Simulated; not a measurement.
# Br6Ti2Hg2, r2SCAN0: a self-consistent calculation at fixed positions

Program: an electronic-structure code (development build), plane waves with its own PAW datasets. The cell is a known structure type with other elements put in, then strained and with its atoms displaced. It was generated, and needn't be a real material.

## Input

Lengths are in Å, energies in eV and positions fractional. Keys for the starting density, mixing and convergence are left out.

```yaml
crystal:
  lattice:
    - [3.603724, 6.240306, 0.009767]
    - [-3.65513, 6.269985, -0.051597]
    - [0.050952, -0.020053, 6.280338]
  atoms:
    - { symbol: Br, position: [0.164312, 0.162115, 0.254766] }
    - { symbol: Br, position: [0.836447, 0.321693, 0.754747] }
    - { symbol: Br, position: [0.673074, 0.159159, 0.265045] }
    - { symbol: Br, position: [0.843131, 0.827967, 0.747761] }
    - { symbol: Br, position: [0.167769, 0.669772, 0.257326] }
    - { symbol: Br, position: [0.328031, 0.831132, 0.747757] }
    - { symbol: Ti, position: [0.010302, 0.993467, 0.997205] }
    - { symbol: Ti, position: [0.999951, 0.005457, 0.50412] }
    - { symbol: Hg, position: [0.333192, 0.338731, 0.752799] }
    - { symbol: Hg, position: [0.672923, 0.664834, 0.242772] }
kpoints:
  mp_grid: { grid: [2, 2, 2], shift: [0, 0, 0] }
magnetization:
  spin_polarized: false
scf:
  occupations: { method: fermi_dirac }
hamiltonian:
  pseudopotentials: { kind: paw }
  xc: r2scan0
basis:
  ecutwfc: 500
```

## Result

The hybrid ran on the mesh above. Its free energy and density were then corrected to a 3×3×3 mesh, by adding the change that an r2SCAN run showed between the two meshes.

- Free energy: -49420.5194 eV per cell, -4942.0519 eV per atom (its zero depends on the PAW datasets)
- Valence electrons: 106
- k-points at the start of the run: 8
- Spin: not polarised

Electrons near each atom are the smooth valence density's integral over a sphere (radii in Å: Br 1.40, Ti 1.40, Hg 1.40). The spheres may overlap, only waves up to 11 Å⁻¹ are summed, and the values aren't ionic charges.

| Atom | Electrons |
|---|---|
| Br 1 | 6.15 |
| Br 2 | 6.16 |
| Br 3 | 6.14 |
| Br 4 | 6.14 |
| Br 5 | 6.14 |
| Br 6 | 6.16 |
| Ti 7 | 10.68 |
| Ti 8 | 10.74 |
| Hg 9 | 18.53 |
| Hg 10 | 18.53 |

Long-wave Fourier components of the smooth valence density, as its integral over the cell times exp(-iG·r), in electrons:

| h k l | d, Å | Re | Im |
|---|---|---|---|
| 0 1 0 | 6.300 | 8.36 | 0.51 |
| 0 0 1 | 6.280 | 0.15 | 0.51 |
| 1 0 0 | 6.256 | 9.85 | -0.51 |
| 1 1 0 | 6.255 | 9.46 | 0.18 |
| 0 1 -1 | 4.487 | -20.5 | 1.26 |
| 1 0 1 | 4.457 | 19.9 | -0.01 |
| 1 1 -1 | 4.446 | 19.4 | -2.34 |
| 1 1 1 | 4.417 | -20.8 | 0.66 |
| 0 1 1 | 4.409 | 18.7 | 1.00 |
| 1 0 -1 | 4.408 | -20.7 | -0.31 |
| 1 -1 0 | 3.629 | 37.4 | -0.67 |
| 1 2 0 | 3.628 | 37.5 | -1.78 |
| 2 1 0 | 3.603 | 37.4 | -2.48 |
| 1 -1 1 | 3.165 | 0.19 | -0.70 |

This state isn't known to be the ground state.
